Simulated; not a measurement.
# Ba2Ge2, PBE: a self-consistent calculation at fixed positions

Program: an electronic-structure code (development build), plane waves with its own PAW datasets. The cell is a known structure type with other elements put in, then strained and with its atoms displaced. It was generated, and needn't be a real material.

## Input

Lengths are in Å, energies in eV and positions fractional. Keys for the starting density, mixing and convergence are left out.

```yaml
crystal:
  lattice:
    - [5.175626, -0.057572, -0.009008]
    - [2.656108, -5.754121, -0.077983]
    - [0.007401, -0.050891, -4.02155]
  atoms:
    - { symbol: Ba, position: [0.156571, 0.714418, 0.781952] }
    - { symbol: Ba, position: [0.871526, 0.267975, 0.264439] }
    - { symbol: Ge, position: [0.447858, 0.123092, 0.734967] }
    - { symbol: Ge, position: [0.556858, 0.904419, 0.257345] }
kpoints:
  mp_grid: { grid: [4, 3, 5], shift: [0.0, 0.5, 0.0] }
magnetization:
  spin_polarized: false
scf:
  occupations: { method: fermi_dirac }
  lower_state_search: "off"
hamiltonian:
  pseudopotentials: { kind: paw }
  xc: pbe
basis:
  ecutwfc: 420
```

## Result

- Free energy: -20490.8633 eV per cell, -5122.7158 eV per atom (its zero depends on the PAW datasets)
- Energy extrapolated to zero smearing: -20490.8405 eV per cell
- Valence electrons: 48
- k-points at the start of the run: 31
- Spin: not polarised

Electrons near each atom are the smooth valence density's integral over a sphere (radii in Å: Ba 1.40, Ge 1.40). The spheres may overlap, only waves up to 11 Å⁻¹ are summed, and the values aren't ionic charges.

| Atom | Electrons |
|---|---|
| Ba 1 | 7.39 |
| Ba 2 | 7.42 |
| Ge 3 | 13.11 |
| Ge 4 | 13.10 |

Long-wave Fourier components of the smooth valence density, as its integral over the cell times exp(-iG·r), in electrons:

| h k l | d, Å | Re | Im |
|---|---|---|---|
| 0 1 0 | 5.723 | 16.9 | -1.81 |
| 1 1 0 | 4.756 | -14.0 | 1.99 |
| 1 0 0 | 4.675 | -14.7 | -0.34 |
| 0 0 1 | 4.021 | -1.03 | -0.13 |
| 0 1 1 | 3.330 | 4.07 | -0.03 |
| 0 1 -1 | 3.251 | -6.58 | 3.08 |
| 1 2 0 | 3.105 | -16.0 | 1.74 |
| 1 1 1 | 3.091 | -10.5 | 1.32 |
| 1 0 -1 | 3.060 | -10.6 | -0.09 |
| 1 1 -1 | 3.050 | 13.4 | -0.39 |
| 1 -1 0 | 3.038 | -16.0 | 0.16 |
| 1 0 1 | 3.037 | 13.5 | -1.24 |
| 0 2 0 | 2.861 | -2.50 | -1.26 |
| 2 1 0 | 2.587 | 22.2 | -2.61 |

This state isn't known to be the ground state.
